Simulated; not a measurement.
# Li2P2H4F4, a composed functional: a self-consistent calculation at fixed positions

Program: an electronic-structure code (development build), plane waves with its own PAW datasets. The cell is a known structure type with other elements put in, then strained and with its atoms displaced. It was generated, and needn't be a real material.

## Input

Lengths are in Å, energies in eV and positions fractional. Keys for the starting density, mixing and convergence are left out.

```yaml
crystal:
  lattice:
    - [0.077187, 5.431906, 0.074663]
    - [5.026869, -2.647964, -0.168678]
    - [2.394414, -0.057562, -6.185036]
  atoms:
    - { symbol: Li, position: [0.257866, 0.006887, 0.995202] }
    - { symbol: Li, position: [0.75144, 0.014291, 0.991152] }
    - { symbol: P, position: [0.814625, 0.621849, 0.734001] }
    - { symbol: P, position: [0.187629, 0.384166, 0.27102] }
    - { symbol: H, position: [0.672096, 0.698682, 0.582383] }
    - { symbol: H, position: [0.982508, 0.313998, 0.41891] }
    - { symbol: H, position: [0.328788, 0.299695, 0.425645] }
    - { symbol: H, position: [0.024446, 0.688039, 0.586449] }
    - { symbol: F, position: [0.910983, 0.82817, 0.858467] }
    - { symbol: F, position: [0.083994, 0.172301, 0.146688] }
    - { symbol: F, position: [0.644969, 0.287477, 0.844966] }
    - { symbol: F, position: [0.354626, 0.7092, 0.150144] }
kpoints:
  mp_grid: { grid: [4, 4, 3], shift: [0.0, 0.5, 0.5] }
magnetization:
  spin_polarized: false
scf:
  occupations: { method: fermi_dirac, width: 0.0133 }
  lower_state_search: "off"
hamiltonian:
  pseudopotentials: { kind: paw }
  xc: { exchange: { b88: 0.43, rpw86: 0.57 }, correlation: pbe }
basis:
  ecutwfc: 420
```

## Result

- Free energy: -5250.4091 eV per cell, -437.5341 eV per atom (its zero depends on the PAW datasets)
- Energy extrapolated to zero smearing: -5250.4085 eV per cell
- Valence electrons: 48
- k-points at the start of the run: 24
- Spin: not polarised

Electrons near each atom are the smooth valence density's integral over a sphere (radii in Å: Li 1.40, P 1.39, H 0.66, F 0.96). The spheres may overlap, only waves up to 11 Å⁻¹ are summed, and the values aren't ionic charges.

| Atom | Electrons |
|---|---|
| Li 1 | 3.13 |
| Li 2 | 3.24 |
| P 3 | 7.77 |
| P 4 | 7.85 |
| H 5 | 0.82 |
| H 6 | 0.84 |
| H 7 | 0.80 |
| H 8 | 0.82 |
| F 9 | 6.87 |
| F 10 | 6.85 |
| F 11 | 6.89 |
| F 12 | 6.90 |

Long-wave Fourier components of the smooth valence density, as its integral over the cell times exp(-iG·r), in electrons:

| h k l | d, Å | Re | Im |
|---|---|---|---|
| 0 0 1 | 6.119 | 16.6 | 0.28 |
| 1 0 0 | 4.770 | 6.45 | 0.13 |
| 0 1 1 | 4.687 | 3.23 | 0.31 |
| 0 1 0 | 4.674 | 1.39 | -0.28 |
| 1 -1 0 | 4.622 | 5.80 | 0.25 |
| 1 -1 -1 | 4.142 | -17.4 | 0.18 |
| 1 0 1 | 4.120 | -17.3 | -0.03 |
| 1 0 -1 | 3.484 | 17.7 | 0.40 |
| 1 -1 1 | 3.357 | 17.0 | -0.03 |
| 0 1 2 | 3.183 | 9.07 | 0.64 |
| 0 1 -1 | 3.171 | 9.20 | -0.16 |
| 0 0 2 | 3.059 | -4.49 | 0.35 |
| 1 1 1 | 2.879 | -3.99 | 0.00 |
| 1 -1 -2 | 2.849 | -12.1 | -0.09 |

This state isn't known to be the ground state.
